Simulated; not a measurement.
# O10Sb3, r2SCAN: a self-consistent calculation at fixed positions

Program: an electronic-structure code (development build), plane waves with its own PAW datasets. The system is an isolated atom, molecule or cluster in a periodic box.

## Input

Lengths are in Å, energies in eV and positions fractional. Keys for the starting density, mixing and convergence are left out.

```yaml
crystal:
  lattice:
    - [17.793402, 0.0, 0.0]
    - [0.0, 17.793402, 0.0]
    - [0.0, 0.0, 17.793402]
  atoms:
    - { symbol: O, position: [0.5, 0.5, 0.5] }
    - { symbol: Sb, position: [0.587396543, 0.511342338, 0.443636719] }
    - { symbol: O, position: [0.553521029, 0.592701094, 0.387273437] }
    - { symbol: O, position: [0.533876923, 0.441323478, 0.387273437] }
    - { symbol: Sb, position: [0.44648038, 0.42998114, 0.443636719] }
    - { symbol: O, position: [0.621274876, 0.592701094, 0.5] }
    - { symbol: O, position: [0.392957942, 0.5, 0.387273437] }
    - { symbol: O, position: [0.480355894, 0.348622383, 0.5] }
    - { symbol: Sb, position: [0.30555858, 0.511342338, 0.443636719] }
    - { symbol: O, position: [0.339436912, 0.592701094, 0.5] }
    - { symbol: O, position: [0.412602048, 0.348622383, 0.387273437] }
    - { symbol: O, position: [0.640918982, 0.441323478, 0.5] }
    - { symbol: O, position: [0.359081018, 0.441323478, 0.5] }
kpoints:
  mp_grid: { grid: [1, 1, 1], shift: [0.0, 0.0, 0.0] }
magnetization:
  spin_polarized: true
scf:
  occupations: { method: fermi_dirac }
hamiltonian:
  pseudopotentials: { kind: paw }
  xc: r2scan
basis:
  ecutwfc: 500
```

## Result

- Free energy: -25154.8125 eV per cell, -1934.9856 eV per atom (its zero depends on the PAW datasets)
- Energy extrapolated to zero smearing: -25154.7488 eV per cell
- Valence electrons: 105
- k-points at the start of the run: 1
- Spin: collinear
- Total spin moment of the cell: about 7.0 μB

Electrons near each atom are the smooth valence density's integral over a sphere (radii in Å: O 0.95, Sb 1.40). The spheres may overlap, only waves up to 11 Å⁻¹ are summed, and the values aren't ionic charges. The spin moments are the program's own, from other spheres that don't overlap.

| Atom | Electrons | Spin moment, μB |
|---|---|---|
| O 1 | 5.90 | 0.17 |
| Sb 2 | 14.72 | -0.01 |
| O 3 | 5.46 | 0.79 |
| O 4 | 5.88 | 0.16 |
| Sb 5 | 15.20 | -0.01 |
| O 6 | 5.44 | 0.93 |
| O 7 | 5.90 | 0.11 |
| O 8 | 5.42 | 1.01 |
| Sb 9 | 13.98 | 0.01 |
| O 10 | 5.46 | 0.79 |
| O 11 | 5.44 | 0.97 |
| O 12 | 5.45 | 0.76 |
| O 13 | 5.88 | 0.19 |

Long-wave Fourier components of the smooth valence density, as its integral over the cell times exp(-iG·r), in electrons:

| h k l | d, Å | Re | Im |
|---|---|---|---|
| 0 0 1 | 17.793 | -95.0 | -30.6 |
| 0 1 0 | 17.793 | -92.8 | -10.5 |
| 1 0 0 | 17.793 | -79.6 | -16.2 |
| 0 1 1 | 12.582 | 80.3 | 36.3 |
| 0 1 -1 | 12.582 | 87.9 | -18.0 |
| 1 0 1 | 12.582 | 65.5 | 38.8 |
| 1 0 -1 | 12.582 | 77.6 | -9.90 |
| 1 1 0 | 12.582 | 64.7 | 25.2 |
| 1 -1 0 | 12.582 | 74.3 | 3.14 |
| 1 1 1 | 10.273 | -49.9 | -41.2 |
| 1 1 -1 | 10.273 | -67.4 | -3.78 |
| 1 -1 1 | 10.273 | -64.7 | -26.7 |
| 1 -1 -1 | 10.273 | -68.1 | 21.1 |
| 0 0 2 | 8.897 | 69.7 | 49.6 |

This state isn't known to be the ground state.
